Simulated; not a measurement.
# Yb2Cu2Si2, PBE: a self-consistent calculation at fixed positions

Program: an electronic-structure code (development build), plane waves with its own PAW datasets. The cell is strained, with displaced atoms. It was generated, and needn't be a real material.

## Input

Lengths are in Å, energies in eV and positions fractional. Keys for the starting density, mixing and convergence are left out.

```yaml
crystal:
  lattice:
    - [2.060935, 3.605053, 0.044407]
    - [-2.025137, 3.584385, -0.15743]
    - [0.349427, -0.11297, 7.162515]
  atoms:
    - { symbol: Yb, position: [0.98313, 0.016921, 0.026536] }
    - { symbol: Yb, position: [0.072722, 0.013088, 0.500781] }
    - { symbol: Cu, position: [0.383247, 0.339092, 0.2304] }
    - { symbol: Cu, position: [0.624917, 0.687232, 0.745557] }
    - { symbol: Si, position: [0.271531, 0.471486, 0.751847] }
    - { symbol: Si, position: [0.786274, 0.617726, 0.277867] }
kpoints:
  mp_grid: { grid: [5, 5, 3], shift: [0.0, 0.5, 0.5] }
magnetization:
  spin_polarized: false
scf:
  occupations: { method: fermi_dirac }
  lower_state_search: "off"
hamiltonian:
  pseudopotentials: { kind: paw }
  xc: pbe
basis:
  ecutwfc: 420
```

## Result

- Free energy: -42113.0226 eV per cell, -7018.8371 eV per atom (its zero depends on the PAW datasets)
- Energy extrapolated to zero smearing: -42112.8832 eV per cell
- Valence electrons: 94
- k-points at the start of the run: 38
- Spin: not polarised

Electrons near each atom are the smooth valence density's integral over a sphere (radii in Å: Yb 1.40, Cu 1.40, Si 1.40). The spheres may overlap, only waves up to 11 Å⁻¹ are summed, and the values aren't ionic charges.

| Atom | Electrons |
|---|---|
| Yb 1 | 22.24 |
| Yb 2 | 22.17 |
| Cu 3 | 18.92 |
| Cu 4 | 18.90 |
| Si 5 | 3.71 |
| Si 6 | 3.68 |

Long-wave Fourier components of the smooth valence density, as its integral over the cell times exp(-iG·r), in electrons:

| h k l | d, Å | Re | Im |
|---|---|---|---|
| 0 0 1 | 7.134 | 0.86 | -3.38 |
| 1 1 0 | 3.593 | 23.5 | -7.62 |
| 0 0 2 | 3.567 | 1.06 | -10.1 |
| 1 0 0 | 3.561 | 11.6 | -5.50 |
| 0 1 0 | 3.524 | 18.6 | -1.35 |
| 0 1 -1 | 3.294 | 25.0 | -1.55 |
| 1 0 1 | 3.279 | -17.3 | 4.74 |
| 1 1 -1 | 3.252 | -24.3 | 16.0 |
| 1 1 1 | 3.168 | 28.6 | 6.22 |
| 1 0 -1 | 3.101 | 17.8 | 10.1 |
| 0 1 1 | 3.040 | -26.2 | -3.25 |
| 0 1 -2 | 2.643 | 45.5 | -1.24 |
| 1 0 2 | 2.613 | 45.4 | -7.78 |
| 1 1 -2 | 2.573 | 32.0 | -4.02 |

This state isn't known to be the ground state.
